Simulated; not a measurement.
# Sb, PBE: a self-consistent calculation at fixed positions

Program: an electronic-structure code (development build), plane waves with its own PAW datasets. The system is an isolated atom, molecule or cluster in a periodic box.

## Input

Lengths are in Å, energies in eV and positions fractional. Keys for the starting density, mixing and convergence are left out.

```yaml
crystal:
  lattice:
    - [9.118516, 0.0, 0.0]
    - [0.0, 9.216316, 0.0]
    - [0.0, 0.0, 11.699296]
  atoms:
    - { symbol: Sb, position: [0.841673, 0.89007, 0.3267] }
kpoints:
  mp_grid: { grid: [1, 1, 1], shift: [0.0, 0.0, 0.0] }
magnetization:
  spin_polarized: false
scf:
  occupations: { method: fermi_dirac }
  lower_state_search: "off"
hamiltonian:
  pseudopotentials: { kind: paw }
  xc: pbe
basis:
  ecutwfc: 420
```

## Result

- Free energy: -6480.7701 eV per cell, -6480.7701 eV per atom (its zero depends on the PAW datasets)
- Energy extrapolated to zero smearing: -6480.5621 eV per cell
- Valence electrons: 15
- k-points at the start of the run: 1
- Spin: not polarised

Electrons near each atom are the smooth valence density's integral over a sphere (radii in Å: Sb 1.40). The spheres may overlap, only waves up to 11 Å⁻¹ are summed, and the values aren't ionic charges.

| Atom | Electrons |
|---|---|
| Sb 1 | 12.79 |

Long-wave Fourier components of the smooth valence density, as its integral over the cell times exp(-iG·r), in electrons:

| h k l | d, Å | Re | Im |
|---|---|---|---|
| 0 0 1 | 11.699 | -6.64 | -12.7 |
| 0 1 0 | 9.216 | 10.7 | 8.88 |
| 1 0 0 | 9.118 | 7.58 | 11.7 |
| 0 1 1 | 7.240 | 2.77 | -13.1 |
| 0 1 -1 | 7.240 | -12.3 | 5.18 |
| 1 0 1 | 7.192 | 6.54 | -11.6 |
| 1 0 -1 | 7.192 | -13.3 | 1.25 |
| 1 1 0 | 6.482 | -1.49 | 12.9 |
| 1 -1 0 | 6.482 | 12.4 | 3.90 |
| 0 0 2 | 5.850 | -7.20 | 10.4 |
| 1 1 1 | 5.670 | 11.7 | -4.49 |
| 1 1 -1 | 5.670 | -10.3 | -7.02 |
| 1 -1 1 | 5.670 | -2.21 | -12.3 |
| 1 -1 -1 | 5.670 | -8.85 | 8.83 |

This state isn't known to be the ground state.
